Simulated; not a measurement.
# Zn4Au4, r2SCAN: a self-consistent calculation at fixed positions

Program: an electronic-structure code (development build), plane waves with its own PAW datasets. The cell is strained, with displaced atoms. It was generated, and needn't be a real material.

## Input

Lengths are in Å, energies in eV and positions fractional. Keys for the starting density, mixing and convergence are left out.

```yaml
crystal:
  lattice:
    - [3.321978, 3.357429, -3.31123]
    - [-3.236404, 3.190782, 3.230157]
    - [3.181005, 0.00225, 3.172507]
  atoms:
    - { symbol: Zn, position: [0.288281, 0.241325, 0.522603] }
    - { symbol: Zn, position: [0.750988, 0.804136, 0.603731] }
    - { symbol: Zn, position: [0.479546, 0.99058, 0.88869] }
    - { symbol: Zn, position: [0.986444, 0.507505, 0.00822] }
    - { symbol: Au, position: [0.031489, 0.97211, 0.937146] }
    - { symbol: Au, position: [0.485982, 0.488351, 0.084048] }
    - { symbol: Au, position: [0.721742, 0.230197, 0.459965] }
    - { symbol: Au, position: [0.219225, 0.762224, 0.480761] }
kpoints:
  mp_grid: { grid: [4, 4, 4], shift: [0.5, 0.5, 0.0] }
magnetization:
  spin_polarized: false
scf:
  occupations: { method: fermi_dirac }
  lower_state_search: "off"
hamiltonian:
  pseudopotentials: { kind: paw }
  xc: r2scan
basis:
  ecutwfc: 500
```

## Result

- Free energy: -65956.1561 eV per cell, -8244.5195 eV per atom (its zero depends on the PAW datasets)
- Energy extrapolated to zero smearing: -65956.1262 eV per cell
- Valence electrons: 124
- k-points at the start of the run: 32
- Spin: not polarised

Electrons near each atom are the smooth valence density's integral over a sphere (radii in Å: Zn 1.40, Au 1.40). The spheres may overlap, only waves up to 11 Å⁻¹ are summed, and the values aren't ionic charges.

| Atom | Electrons |
|---|---|
| Zn 1 | 11.46 |
| Zn 2 | 11.65 |
| Zn 3 | 11.48 |
| Zn 4 | 11.19 |
| Au 5 | 18.15 |
| Au 6 | 17.84 |
| Au 7 | 17.97 |
| Au 8 | 17.97 |

Long-wave Fourier components of the smooth valence density, as its integral over the cell times exp(-iG·r), in electrons:

| h k l | d, Å | Re | Im |
|---|---|---|---|
| 1 0 0 | 5.437 | -2.42 | -4.71 |
| 0 1 0 | 5.256 | 7.07 | 2.23 |
| 1 -1 0 | 4.629 | -1.36 | -11.9 |
| 0 0 1 | 4.493 | -2.87 | 6.03 |
| 1 0 1 | 3.467 | 3.17 | 3.61 |
| 1 0 -1 | 3.459 | 5.96 | -7.00 |
| 0 1 -1 | 3.416 | 0.24 | -15.2 |
| 0 1 1 | 3.414 | -14.2 | 23.0 |
| 1 1 0 | 3.272 | 15.2 | 9.68 |
| 1 -1 1 | 3.228 | 15.5 | 2.30 |
| 1 -1 -1 | 3.220 | 15.0 | -5.22 |
| 2 -1 0 | 2.831 | -10.9 | -7.50 |
| 1 -2 0 | 2.753 | 1.61 | -2.97 |
| 2 0 0 | 2.719 | 0.99 | -2.79 |

This state isn't known to be the ground state.
